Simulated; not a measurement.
# Cr4N4, PBEsol: a self-consistent calculation at fixed positions

Program: an electronic-structure code (development build), plane waves with its own PAW datasets. The cell is strained, with displaced atoms. It was generated, and needn't be a real material.

## Input

Lengths are in Å, energies in eV and positions fractional. Keys for the starting density, mixing and convergence are left out.

```yaml
crystal:
  lattice:
    - [-2.139112, 0.014256, 2.093875]
    - [2.050515, -4.107477, 1.976767]
    - [2.09357, 4.179043, 2.076845]
  atoms:
    - { symbol: Cr, position: [0.017998, 0.014826, 0.014733] }
    - { symbol: Cr, position: [0.981684, 0.493132, 0.489689] }
    - { symbol: Cr, position: [0.495224, 0.0061, 0.466872] }
    - { symbol: Cr, position: [0.492908, 0.493341, 0.009509] }
    - { symbol: "N", position: [0.996849, 0.256659, 0.769241] }
    - { symbol: "N", position: [0.03357, 0.755698, 0.260542] }
    - { symbol: "N", position: [0.525296, 0.255311, 0.249691] }
    - { symbol: "N", position: [0.53487, 0.712903, 0.719288] }
kpoints:
  mp_grid: { grid: [6, 4, 4], shift: [0.5, 0.0, 0.5] }
magnetization:
  spin_polarized: false
scf:
  occupations: { method: fermi_dirac }
  lower_state_search: "off"
hamiltonian:
  pseudopotentials: { kind: paw }
  xc: pbesol
basis:
  ecutwfc: 420
```

## Result

- Free energy: -14912.9570 eV per cell, -1864.1196 eV per atom (its zero depends on the PAW datasets)
- Energy extrapolated to zero smearing: -14912.7492 eV per cell
- Valence electrons: 76
- k-points at the start of the run: 48
- Spin: not polarised

Electrons near each atom are the smooth valence density's integral over a sphere (radii in Å: Cr 1.40, N 1.02). The spheres may overlap, only waves up to 11 Å⁻¹ are summed, and the values aren't ionic charges.

| Atom | Electrons |
|---|---|
| Cr 1 | 13.97 |
| Cr 2 | 14.39 |
| Cr 3 | 14.15 |
| Cr 4 | 14.15 |
| N 5 | 4.91 |
| N 6 | 5.01 |
| N 7 | 5.10 |
| N 8 | 4.89 |

Long-wave Fourier components of the smooth valence density, as its integral over the cell times exp(-iG·r), in electrons:

| h k l | d, Å | Re | Im |
|---|---|---|---|
| 0 0 1 | 4.804 | -0.38 | -5.05 |
| 0 1 0 | 4.694 | -1.19 | -2.62 |
| 0 1 -1 | 4.142 | 0.41 | 0.91 |
| 1 0 0 | 2.993 | -0.06 | -0.05 |
| 0 1 1 | 2.897 | 0.15 | -4.29 |
| 1 0 -1 | 2.554 | 1.47 | -3.18 |
| 1 -1 0 | 2.551 | 0.26 | -1.56 |
| 1 0 1 | 2.526 | -0.41 | -1.04 |
| 0 1 -2 | 2.517 | -1.39 | -3.51 |
| 1 1 0 | 2.497 | 1.13 | -2.35 |
| 0 2 -1 | 2.469 | -0.87 | 2.41 |
| 1 -1 1 | 2.437 | 20.8 | 3.90 |
| 1 1 -1 | 2.414 | 20.7 | 0.57 |
| 0 0 2 | 2.402 | 20.2 | 1.82 |

This state isn't known to be the ground state.
